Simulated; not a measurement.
# Se8Ti4Li4, PBE +U: a self-consistent calculation at fixed positions

Program: an electronic-structure code (development build), plane waves with its own PAW datasets. The cell is a known structure type with other elements put in, at an estimated volume. It was generated, and needn't be a real material.

## Input

Lengths are in Å, energies in eV and positions fractional. Keys for the starting density, mixing and convergence are left out.

```yaml
crystal:
  lattice:
    - [6.932401, 0.0, 0.0]
    - [0.0, 8.398582, 0.0]
    - [0.0, 0.0, 6.628395]
  atoms:
    - { symbol: Se, position: [0.0637, 0.1152, 0.6337] }
    - { symbol: Se, position: [0.9363, 0.8848, 0.1337] }
    - { symbol: Se, position: [0.4363, 0.6152, 0.1337] }
    - { symbol: Se, position: [0.5637, 0.3848, 0.6337] }
    - { symbol: Se, position: [0.406, 0.1371, 0.1131] }
    - { symbol: Se, position: [0.594, 0.8629, 0.6131] }
    - { symbol: Se, position: [0.094, 0.6371, 0.6131] }
    - { symbol: Se, position: [0.906, 0.3629, 0.1131] }
    - { symbol: Ti, position: [0.0735, 0.1256, 0.0], spin: 1.0 }
    - { symbol: Ti, position: [0.9265, 0.8744, 0.5], spin: 1.0 }
    - { symbol: Ti, position: [0.4265, 0.6256, 0.5], spin: 1.0 }
    - { symbol: Ti, position: [0.5735, 0.3744, 0.0], spin: 1.0 }
    - { symbol: Li, position: [0.0849, 0.6188, 0.003] }
    - { symbol: Li, position: [0.9151, 0.3812, 0.503] }
    - { symbol: Li, position: [0.4151, 0.1188, 0.503] }
    - { symbol: Li, position: [0.5849, 0.8812, 0.003] }
kpoints:
  mp_grid: { grid: [3, 2, 3], shift: [0.0, 0.5, 0.0] }
magnetization:
  spin_polarized: true
scf:
  occupations: { method: gaussian, width: 0.0165 }
hamiltonian:
  pseudopotentials: { kind: paw }
  xc: pbe
  hubbard:
    sites: [{ species: Ti, l: d, u: 2.73, j: 0.93 }]
    projectors: atomic
basis:
  ecutwfc: 420
```

## Result

- Free energy: -54579.1768 eV per cell, -3411.1985 eV per atom (its zero depends on the PAW datasets)
- Energy extrapolated to zero smearing: -54579.1768 eV per cell
- Valence electrons: 188
- k-points at the start of the run: 4
- Spin: collinear
- Total spin moment of the cell: about 4.0 μB

Electrons near each atom are the smooth valence density's integral over a sphere (radii in Å: Se 1.40, Ti 1.40, Li 1.40). The spheres may overlap, only waves up to 11 Å⁻¹ are summed, and the values aren't ionic charges. The spin moments are the program's own, from other spheres that don't overlap.

| Atom | Electrons | Spin moment, μB |
|---|---|---|
| Se 1 | 15.23 | -0.02 |
| Se 2 | 15.23 | -0.02 |
| Se 3 | 15.23 | -0.02 |
| Se 4 | 15.23 | -0.02 |
| Se 5 | 15.23 | -0.03 |
| Se 6 | 15.23 | -0.03 |
| Se 7 | 15.23 | -0.03 |
| Se 8 | 15.23 | -0.03 |
| Ti 9 | 11.02 | 0.81 |
| Ti 10 | 11.02 | 0.81 |
| Ti 11 | 11.02 | 0.81 |
| Ti 12 | 11.02 | 0.81 |
| Li 13 | 2.70 | 0.00 |
| Li 14 | 2.70 | 0.00 |
| Li 15 | 2.70 | 0.00 |
| Li 16 | 2.70 | 0.00 |

Long-wave Fourier components of the smooth valence density, as the integral over the cell of the density times exp(-iG·r), in electrons:

| h k l | d, Å | Re | Im |
|---|---|---|---|
| 1 1 0 | 5.346 | 27.3 | 0.00 |
| 1 -1 0 | 5.346 | 27.3 | 0.00 |
| 0 1 1 | 5.203 | -0.01 | -28.8 |
| 0 1 -1 | 5.203 | 0.01 | -28.8 |
| 0 2 0 | 4.199 | -1.08 | 0.00 |
| 1 1 1 | 4.161 | -0.91 | -12.1 |
| 1 1 -1 | 4.161 | 0.91 | -12.1 |
| 1 -1 1 | 4.161 | -0.91 | -12.1 |
| 1 -1 -1 | 4.161 | 0.91 | -12.1 |
| 1 2 0 | 3.592 | -64.3 | 0.00 |
| 1 -2 0 | 3.592 | 64.3 | 0.00 |
| 2 0 0 | 3.466 | 74.6 | 0.00 |
| 0 0 2 | 3.314 | 40.7 | -92.7 |
| 2 1 0 | 3.204 | -2.34 | 0.00 |

This state isn't known to be the ground state.
